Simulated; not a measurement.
# Ba4Br4F4, PBE: a self-consistent calculation at fixed positions

Program: an electronic-structure code (development build), plane waves with its own PAW datasets. The cell is disordered. It was generated, and needn't be a real material.

## Input

Lengths are in Å, energies in eV and positions fractional. Keys for the starting density, mixing and convergence are left out.

```yaml
crystal:
  lattice:
    - [7.044339, -0.943295, 1.56369]
    - [0.470094, 7.437156, 0.813402]
    - [-0.325806, 0.796498, 6.581514]
  atoms:
    - { symbol: Ba, position: [0.564728, 0.547642, 0.923127] }
    - { symbol: Ba, position: [0.098075, 0.572299, 0.70578] }
    - { symbol: Ba, position: [0.761606, 0.786877, 0.32563] }
    - { symbol: Ba, position: [0.788538, 0.109143, 0.754863] }
    - { symbol: Br, position: [0.11389, 0.467749, 0.222244] }
    - { symbol: Br, position: [0.489391, 0.12717, 0.222823] }
    - { symbol: Br, position: [0.191131, 0.90149, 0.958981] }
    - { symbol: Br, position: [0.236715, 0.211911, 0.526264] }
    - { symbol: F, position: [0.780583, 0.375693, 0.355232] }
    - { symbol: F, position: [0.30412, 0.921674, 0.492617] }
    - { symbol: F, position: [0.451159, 0.902537, 0.708597] }
    - { symbol: F, position: [0.866957, 0.337547, 0.083016] }
kpoints:
  mp_grid: { grid: [3, 3, 3], shift: [0.5, 0.5, 0.5] }
magnetization:
  spin_polarized: false
scf:
  occupations: { method: fermi_dirac }
  lower_state_search: "off"
hamiltonian:
  pseudopotentials: { kind: paw }
  xc: pbe
basis:
  ecutwfc: 420
```

## Result

- Free energy: -38168.6056 eV per cell, -3180.7171 eV per atom (its zero depends on the PAW datasets)
- Energy extrapolated to zero smearing: -38168.4791 eV per cell
- Valence electrons: 96
- k-points at the start of the run: 14
- Spin: not polarised

Electrons near each atom are the smooth valence density's integral over a sphere (radii in Å: Ba 1.40, Br 1.40, F 0.96). The spheres may overlap, only waves up to 11 Å⁻¹ are summed, and the values aren't ionic charges.

| Atom | Electrons |
|---|---|
| Ba 1 | 7.32 |
| Ba 2 | 7.34 |
| Ba 3 | 7.32 |
| Ba 4 | 7.30 |
| Br 5 | 6.05 |
| Br 6 | 6.08 |
| Br 7 | 6.01 |
| Br 8 | 6.04 |
| F 9 | 6.62 |
| F 10 | 6.66 |
| F 11 | 6.64 |
| F 12 | 6.64 |

Long-wave Fourier components of the smooth valence density, as its integral over the cell times exp(-iG·r), in electrons:

| h k l | d, Å | Re | Im |
|---|---|---|---|
| 0 1 0 | 7.282 | 1.28 | -3.03 |
| 1 0 0 | 7.171 | 0.10 | 1.09 |
| 0 0 1 | 6.382 | -3.30 | -0.17 |
| 0 1 1 | 5.473 | -17.7 | 7.35 |
| 1 -1 0 | 5.330 | -22.4 | -3.54 |
| 1 0 1 | 5.211 | 10.4 | 3.50 |
| 1 1 0 | 4.914 | -5.52 | -14.6 |
| 1 1 1 | 4.529 | 12.6 | 9.22 |
| 1 0 -1 | 4.420 | -7.26 | 10.9 |
| 0 1 -1 | 4.326 | 0.36 | -9.72 |
| 1 -1 -1 | 4.192 | 9.02 | 4.25 |
| 1 -1 1 | 3.997 | -6.12 | 0.80 |
| 0 2 0 | 3.641 | 7.07 | 13.1 |
| 2 0 0 | 3.586 | -12.1 | 3.76 |

This state isn't known to be the ground state.
